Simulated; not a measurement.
# S, r2SCAN: a self-consistent calculation at fixed positions

Program: an electronic-structure code (development build), plane waves with its own PAW datasets. The system is an isolated atom, molecule or cluster in a periodic box.

## Input

Lengths are in Å, energies in eV and positions fractional. Keys for the starting density, mixing and convergence are left out.

```yaml
crystal:
  lattice:
    - [9.997945, 0.0, 0.0]
    - [0.0, 9.757937, 0.0]
    - [0.0, 0.0, 10.486037]
  atoms:
    - { symbol: S, position: [0.518183, 0.504844, 0.021488] }
kpoints:
  mp_grid: { grid: [1, 1, 1], shift: [0.0, 0.0, 0.0] }
magnetization:
  spin_polarized: false
scf:
  occupations: { method: cold, width: 0.0328 }
  lower_state_search: "off"
hamiltonian:
  pseudopotentials: { kind: paw }
  xc: r2scan
basis:
  ecutwfc: 500
```

## Result

- Free energy: -901.3495 eV per cell, -901.3495 eV per atom (its zero depends on the PAW datasets)
- Energy extrapolated to zero smearing: -901.3415 eV per cell
- Valence electrons: 6
- k-points at the start of the run: 1
- Spin: not polarised

Electrons near each atom are the smooth valence density's integral over a sphere (radii in Å: S 1.32). The spheres may overlap, only waves up to 11 Å⁻¹ are summed, and the values aren't ionic charges.

| Atom | Electrons |
|---|---|
| S 1 | 4.69 |

Long-wave Fourier components of the smooth valence density, as its integral over the cell times exp(-iG·r), in electrons:

| h k l | d, Å | Re | Im |
|---|---|---|---|
| 0 0 1 | 10.486 | 5.51 | -0.75 |
| 1 0 0 | 9.998 | -5.48 | 0.63 |
| 0 1 0 | 9.758 | -5.49 | 0.17 |
| 1 0 1 | 7.236 | -4.97 | 1.26 |
| 1 0 -1 | 7.236 | -5.13 | -0.11 |
| 0 1 1 | 7.143 | -5.03 | 0.84 |
| 0 1 -1 | 7.143 | -5.08 | -0.53 |
| 1 1 0 | 6.983 | 5.01 | -0.73 |
| 1 -1 0 | 6.983 | 5.05 | -0.42 |
| 1 1 1 | 5.812 | 4.52 | -1.30 |
| 1 1 -1 | 5.812 | 4.71 | -0.05 |
| 1 -1 1 | 5.812 | 4.59 | -1.02 |
| 1 -1 -1 | 5.812 | 4.70 | 0.24 |
| 0 0 2 | 5.243 | 4.29 | -1.19 |

This state isn't known to be the ground state.
